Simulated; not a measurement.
# O7Li2Ta2LaTb, PBE: a self-consistent calculation at fixed positions

Program: an electronic-structure code (development build), plane waves with its own PAW datasets. The cell is a crystal's, with a point defect. It was generated, and needn't be a real material.

## Input

Lengths are in Å, energies in eV and positions fractional. Keys for the starting density, mixing and convergence are left out.

```yaml
crystal:
  lattice:
    - [0.0027, 4.208344, 0.002922]
    - [4.218885, 0.0027, -0.000741]
    - [2.112595, 2.098417, -10.244882]
  atoms:
    - { symbol: O, position: [0.286865, 0.292247, 0.418833] }
    - { symbol: O, position: [0.71063, 0.715207, 0.577195] }
    - { symbol: O, position: [0.505904, 0.501871, 0.996818] }
    - { symbol: Li, position: [0.761138, 0.272269, 0.501311] }
    - { symbol: Li, position: [0.238716, 0.739922, 0.503317] }
    - { symbol: O, position: [0.612395, 0.086201, 0.799774] }
    - { symbol: O, position: [0.108315, 0.601679, 0.800231] }
    - { symbol: O, position: [0.417046, 0.919075, 0.190287] }
    - { symbol: O, position: [0.900651, 0.403176, 0.190023] }
    - { symbol: Ta, position: [0.381851, 0.379486, 0.222164] }
    - { symbol: Ta, position: [0.612227, 0.607882, 0.781058] }
    - { symbol: La, position: [0.999445, 0.994836, 0.997795] }
    - { symbol: Tb, position: [0.812157, 0.875287, 0.31772] }
kpoints:
  mp_grid: { grid: [5, 4, 2], shift: [0.0, 0.5, 0.0] }
magnetization:
  spin_polarized: false
scf:
  occupations: { method: fermi_dirac }
  lower_state_search: "off"
hamiltonian:
  pseudopotentials: { kind: paw }
  xc: pbe
basis:
  ecutwfc: 420
```

## Result

- Free energy: -40447.3060 eV per cell, -3111.3312 eV per atom (its zero depends on the PAW datasets)
- Energy extrapolated to zero smearing: -40446.8998 eV per cell
- Valence electrons: 104
- k-points at the start of the run: 20
- Spin: not polarised

Electrons near each atom are the smooth valence density's integral over a sphere (radii in Å: O 0.95, Li 1.40, Ta 1.40, La 1.40, Tb 1.40). The spheres may overlap, only waves up to 11 Å⁻¹ are summed, and the values aren't ionic charges.

| Atom | Electrons |
|---|---|
| O 1 | 5.62 |
| O 2 | 5.63 |
| O 3 | 5.61 |
| Li 4 | 2.77 |
| Li 5 | 2.76 |
| O 6 | 5.65 |
| O 7 | 5.65 |
| O 8 | 5.72 |
| O 9 | 5.71 |
| Ta 10 | 11.53 |
| Ta 11 | 11.17 |
| La 12 | 8.07 |
| Tb 13 | 17.19 |

Long-wave Fourier components of the smooth valence density, as its integral over the cell times exp(-iG·r), in electrons:

| h k l | d, Å | Re | Im |
|---|---|---|---|
| 0 0 1 | 10.246 | 4.77 | -16.0 |
| 0 0 2 | 5.123 | -22.1 | 11.5 |
| 0 1 1 | 4.133 | -10.6 | -13.5 |
| 0 1 0 | 4.132 | -4.35 | 9.79 |
| 1 0 0 | 4.123 | -9.02 | 13.7 |
| 1 0 1 | 4.121 | -5.64 | -9.74 |
| 0 1 2 | 3.590 | -0.41 | 1.34 |
| 0 1 -1 | 3.589 | 3.74 | 4.98 |
| 1 0 -1 | 3.585 | 0.89 | -0.30 |
| 1 0 2 | 3.581 | 2.22 | -3.99 |
| 0 0 3 | 3.415 | -7.05 | 3.26 |
| 1 1 1 | 2.981 | 20.6 | 1.30 |
| 1 -1 0 | 2.978 | 19.6 | 4.97 |
| 0 1 3 | 2.940 | 8.80 | 10.1 |

This state isn't known to be the ground state.
